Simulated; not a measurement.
# BrHf, HSE06 with spin-orbit coupling: a self-consistent calculation at fixed positions

Program: an electronic-structure code (development build), plane waves with its own PAW datasets. The cell is a known structure type with other elements put in, then strained and with its atoms displaced. It was generated, and needn't be a real material.

## Input

Lengths are in Å, energies in eV and positions fractional. Keys for the starting density, mixing and convergence are left out.

```yaml
crystal:
  lattice:
    - [-0.010448, 2.820054, 2.879249]
    - [2.846716, -0.018135, 2.886936]
    - [2.836148, 2.817173, -0.007568]
  atoms:
    - { symbol: Br, position: [0.4987, 0.503616, 0.59341] }
    - { symbol: Hf, position: [0.024467, 0.972073, 0.985998] }
kpoints:
  mp_grid: { grid: [3, 3, 3], shift: [0, 0, 0] }
magnetization:
  noncollinear: true
  spin_orbit: true
scf:
  occupations: { method: fermi_dirac }
hamiltonian:
  pseudopotentials: { kind: paw_fr }
  xc: hse06
basis:
  ecutwfc: 420
```

## Result

The hybrid ran on the mesh above. Its free energy and density were then corrected to a 6×5×6 mesh, by adding the change that a PBE run showed between the two meshes.

- Free energy: -18506.3635 eV per cell, -9253.1817 eV per atom (its zero depends on the PAW datasets)
- Valence electrons: 33
- k-points at the start of the run: 14
- Spin: spinor wavefunctions, with every site's spin moment under 0.01 μB

Electrons near each atom are the smooth valence density's integral over a sphere (radii in Å: Br 1.40, Hf 1.40). The spheres may overlap, only waves up to 11 Å⁻¹ are summed, and the values aren't ionic charges.

| Atom | Electrons |
|---|---|
| Br 1 | 6.35 |
| Hf 2 | 23.92 |

Long-wave Fourier components of the smooth valence density, as its integral over the cell times exp(-iG·r), in electrons:

| h k l | d, Å | Re | Im |
|---|---|---|---|
| 0 1 0 | 3.309 | 14.9 | 3.31 |
| 1 0 0 | 3.297 | 14.9 | -2.85 |
| 0 0 1 | 3.292 | 15.6 | 3.50 |
| 1 1 1 | 3.281 | 15.5 | 3.92 |
| 1 1 0 | 2.887 | 19.4 | 0.33 |
| 0 1 1 | 2.847 | 18.1 | 2.98 |
| 1 0 1 | 2.828 | 18.6 | -2.41 |
| 1 2 1 | 2.027 | 12.5 | 2.98 |
| 1 0 -1 | 2.027 | 12.7 | -2.48 |
| 0 1 -1 | 2.025 | 13.0 | 1.54 |
| 2 1 1 | 2.015 | 13.0 | -1.01 |
| 1 -1 0 | 2.014 | 12.4 | -3.92 |
| 1 1 2 | 1.999 | 12.2 | 1.67 |
| 1 2 0 | 1.739 | 9.69 | 2.01 |

This state isn't known to be the ground state.
